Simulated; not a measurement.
# Sn11Zr3, a composed functional: a self-consistent calculation at fixed positions

Program: an electronic-structure code (development build), plane waves with its own PAW datasets. The cell is a known structure type with other elements put in, at an estimated volume. It was generated, and needn't be a real material.

## Input

Lengths are in Å, energies in eV and positions fractional. Keys for the starting density, mixing and convergence are left out.

```yaml
crystal:
  lattice:
    - [-2.364976, 6.840411, 5.383217]
    - [4.729952, 0.0, 0.0]
    - [2.364976, 6.840411, -5.383217]
  atoms:
    - { symbol: Sn, position: [0.5, 0.0, 0.5] }
    - { symbol: Sn, position: [0.69543, 0.5, 0.69543] }
    - { symbol: Sn, position: [0.30457, 0.5, 0.30457] }
    - { symbol: Sn, position: [0.7152, 0.34257, 0.03006] }
    - { symbol: Sn, position: [0.96994, 0.34257, 0.2848] }
    - { symbol: Sn, position: [0.2848, 0.65743, 0.96994] }
    - { symbol: Sn, position: [0.03006, 0.65743, 0.7152] }
    - { symbol: Sn, position: [0.42283, 0.14751, 0.12781] }
    - { symbol: Sn, position: [0.87219, 0.14751, 0.57717] }
    - { symbol: Sn, position: [0.57717, 0.85249, 0.87219] }
    - { symbol: Sn, position: [0.12781, 0.85249, 0.42283] }
    - { symbol: Zr, position: [0.0, 0.0, 0.0] }
    - { symbol: Zr, position: [0.31016, 0.31016, 0.68984] }
    - { symbol: Zr, position: [0.68984, 0.68984, 0.31016] }
kpoints:
  mp_grid: { grid: [2, 4, 2], shift: [0.5, 0.0, 0.5] }
magnetization:
  spin_polarized: false
scf:
  occupations: { method: fermi_dirac, width: 0.0179 }
  lower_state_search: "off"
hamiltonian:
  pseudopotentials: { kind: paw }
  xc:
    exchange: { pbe: { weight: 1.0, kappa: 0.454, mu: 0.2114 } }
    correlation: { pbe: { weight: 1.0, beta: 0.0538 } }
basis:
  ecutwfc: 420
```

## Result

- Free energy: -78646.5811 eV per cell, -5617.6129 eV per atom (its zero depends on the PAW datasets)
- Energy extrapolated to zero smearing: -78646.5715 eV per cell
- Valence electrons: 190
- k-points at the start of the run: 7
- Spin: not polarised

Electrons near each atom are the smooth valence density's integral over a sphere (radii in Å: Sn 1.40, Zr 1.40). The spheres may overlap, only waves up to 11 Å⁻¹ are summed, and the values aren't ionic charges.

| Atom | Electrons |
|---|---|
| Sn 1 | 12.26 |
| Sn 2 | 12.42 |
| Sn 3 | 12.42 |
| Sn 4 | 12.42 |
| Sn 5 | 12.42 |
| Sn 6 | 12.42 |
| Sn 7 | 12.42 |
| Sn 8 | 12.46 |
| Sn 9 | 12.46 |
| Sn 10 | 12.46 |
| Sn 11 | 12.46 |
| Zr 12 | 9.77 |
| Zr 13 | 9.82 |
| Zr 14 | 9.82 |

Long-wave Fourier components of the smooth valence density, as its integral over the cell times exp(-iG·r), in electrons:

| h k l | d, Å | Re | Im |
|---|---|---|---|
| 0 0 1 | 8.461 | -3.92 | 0.00 |
| 1 0 0 | 8.461 | -3.92 | 0.00 |
| 1 0 1 | 6.840 | -24.5 | 0.00 |
| 1 0 -1 | 5.383 | -0.84 | 0.00 |
| 0 1 1 | 4.470 | -14.8 | 0.00 |
| 1 -1 0 | 4.470 | -14.8 | 0.00 |
| 0 1 0 | 4.330 | -6.27 | 0.00 |
| 1 -1 -1 | 4.330 | -6.26 | 0.00 |
| 0 0 2 | 4.230 | 2.08 | 0.00 |
| 2 0 0 | 4.230 | 2.08 | 0.00 |
| 1 0 2 | 4.199 | 4.06 | 0.00 |
| 2 0 1 | 4.199 | 4.06 | 0.00 |
| 0 1 2 | 3.659 | 5.06 | 0.00 |
| 1 1 1 | 3.659 | 5.07 | 0.00 |

This state isn't known to be the ground state.
